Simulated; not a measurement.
# Al2W2O8, a composed functional: a self-consistent calculation at fixed positions

Program: an electronic-structure code (development build), plane waves with its own PAW datasets. The cell is strained, with displaced atoms. It was generated, and needn't be a real material.

## Input

Lengths are in Å, energies in eV and positions fractional. Keys for the starting density, mixing and convergence are left out.

```yaml
crystal:
  lattice:
    - [4.535963, 2.950763, -0.081617]
    - [4.483458, -2.867298, -0.06767]
    - [0.255148, 0.012762, -4.657658]
  atoms:
    - { symbol: Al, position: [0.253109, 0.26881, 0.494604] }
    - { symbol: Al, position: [0.744489, 0.74039, 0.488651] }
    - { symbol: W, position: [0.767301, 0.239629, 0.993136] }
    - { symbol: W, position: [0.226921, 0.777549, 0.990914] }
    - { symbol: O, position: [0.409407, 0.884271, 0.707869] }
    - { symbol: O, position: [0.085701, 0.604451, 0.289374] }
    - { symbol: O, position: [0.617857, 0.096918, 0.297201] }
    - { symbol: O, position: [0.919563, 0.3883, 0.697385] }
    - { symbol: O, position: [0.104053, 0.114303, 0.218195] }
    - { symbol: O, position: [0.885128, 0.891883, 0.802869] }
    - { symbol: O, position: [0.397222, 0.405871, 0.793685] }
    - { symbol: O, position: [0.604584, 0.592385, 0.180016] }
kpoints:
  mp_grid: { grid: [4, 4, 4], shift: [0.0, 0.0, 0.0] }
magnetization:
  spin_polarized: false
scf:
  occupations: { method: fermi_dirac }
  lower_state_search: "off"
hamiltonian:
  pseudopotentials: { kind: paw }
  xc:
    exchange: { pbe: { weight: 1.0, kappa: 1.057, mu: 0.1427 } }
    correlation: lyp
basis:
  ecutwfc: 420
```

## Result

- Free energy: -26085.2852 eV per cell, -2173.7738 eV per atom (its zero depends on the PAW datasets)
- Energy extrapolated to zero smearing: -26085.2831 eV per cell
- Valence electrons: 82
- k-points at the start of the run: 36
- Spin: not polarised

Electrons near each atom are the smooth valence density's integral over a sphere (radii in Å: Al 1.40, W 1.40, O 0.95). The spheres may overlap, only waves up to 11 Å⁻¹ are summed, and the values aren't ionic charges.

| Atom | Electrons |
|---|---|
| Al 1 | 3.40 |
| Al 2 | 3.35 |
| W 3 | 13.51 |
| W 4 | 13.46 |
| O 5 | 5.89 |
| O 6 | 5.89 |
| O 7 | 5.87 |
| O 8 | 5.90 |
| O 9 | 5.81 |
| O 10 | 5.84 |
| O 11 | 5.78 |
| O 12 | 5.81 |

Long-wave Fourier components of the smooth valence density, as its integral over the cell times exp(-iG·r), in electrons:

| h k l | d, Å | Re | Im |
|---|---|---|---|
| 1 0 0 | 4.926 | 3.20 | 0.96 |
| 0 1 0 | 4.846 | 1.51 | -0.05 |
| 0 0 1 | 4.653 | 18.1 | 0.89 |
| 1 1 0 | 4.498 | 16.3 | -0.55 |
| 1 0 1 | 3.457 | 1.88 | -0.47 |
| 0 1 1 | 3.416 | 0.33 | 0.71 |
| 1 1 1 | 3.356 | 20.3 | 0.14 |
| 1 0 -1 | 3.313 | 0.32 | 1.52 |
| 0 1 -1 | 3.299 | 2.20 | 1.08 |
| 1 1 -1 | 3.125 | 19.0 | -1.11 |
| 1 -1 0 | 2.909 | -12.5 | 1.08 |
| 2 1 0 | 2.685 | -1.61 | 0.08 |
| 1 2 0 | 2.646 | 0.42 | -0.07 |
| 1 -1 1 | 2.471 | -3.61 | -1.55 |

This state isn't known to be the ground state.
